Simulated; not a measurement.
# Rh2F6, PBE +U: a self-consistent calculation at fixed positions

Program: an electronic-structure code (development build), plane waves with its own PAW datasets. The cell is a known structure type with other elements put in, at an estimated volume. It was generated, and needn't be a real material.

## Input

Lengths are in Å, energies in eV and positions fractional. Keys for the starting density, mixing and convergence are left out.

```yaml
crystal:
  lattice:
    - [0.0, 3.96415627, 3.96415627]
    - [3.96415627, 0.0, 3.96415627]
    - [3.96415627, 3.96415627, 0.0]
  atoms:
    - { symbol: Rh, position: [0.0, 0.0, 0.0], spin: 5.0 }
    - { symbol: Rh, position: [0.5, 0.5, 0.5], spin: -1.06 }
    - { symbol: F, position: [0.75, 0.25, 0.25] }
    - { symbol: F, position: [0.25, 0.75, 0.75] }
    - { symbol: F, position: [0.25, 0.75, 0.25] }
    - { symbol: F, position: [0.75, 0.25, 0.75] }
    - { symbol: F, position: [0.25, 0.25, 0.75] }
    - { symbol: F, position: [0.75, 0.75, 0.25] }
kpoints:
  mp_grid: { grid: [4, 4, 4], shift: [0.0, 0.0, 0.0] }
magnetization:
  spin_polarized: true
scf:
  occupations: { method: fermi_dirac, width: 0.0894 }
hamiltonian:
  pseudopotentials: { kind: paw }
  xc: pbe
  hubbard:
    projectors: all-electron-ortho-atomic
    sites: [{ species: Rh, l: d, u_eff: 1.92 }]
basis:
  ecutwfc: 420
```

## Result

- Free energy: -17648.0451 eV per cell, -2206.0056 eV per atom (its zero depends on the PAW datasets)
- Valence electrons: 76
- Spin: collinear, with every site's spin moment under 0.01 μB

Electrons near each atom are the smooth valence density's integral over a sphere (radii in Å: Rh 1.40, F 0.96). The spheres may overlap, only waves up to 11 Å⁻¹ are summed, and the values aren't ionic charges.

| Atom | Electrons |
|---|---|
| Rh 1 | 16.45 |
| Rh 2 | 16.45 |
| F 3 | 6.73 |
| F 4 | 6.73 |
| F 5 | 6.73 |
| F 6 | 6.73 |
| F 7 | 6.73 |
| F 8 | 6.73 |

Long-wave Fourier components of the smooth valence density, as the integral over the cell of the density times exp(-iG·r), in electrons:

| h k l | d, Å | Re | Im |
|---|---|---|---|
| 0 1 1 | 3.964 | 37.1 | 0.00 |
| 1 0 1 | 3.964 | 37.1 | 0.00 |
| 1 1 0 | 3.964 | 37.1 | 0.00 |
| 0 1 -1 | 2.803 | 9.24 | 0.00 |
| 1 0 -1 | 2.803 | 9.24 | 0.00 |
| 1 1 2 | 2.803 | 9.24 | 0.00 |
| 1 2 1 | 2.803 | 9.25 | 0.00 |
| 1 -1 0 | 2.803 | 9.25 | 0.00 |
| 2 1 1 | 2.803 | 9.25 | 0.00 |
| 0 0 2 | 2.289 | -10.9 | 0.00 |
| 0 2 0 | 2.289 | -10.9 | 0.00 |
| 2 0 0 | 2.289 | -10.9 | 0.00 |
| 2 2 2 | 2.289 | -10.9 | 0.00 |
| 0 2 2 | 1.982 | 36.7 | 0.00 |

This state isn't known to be the ground state.
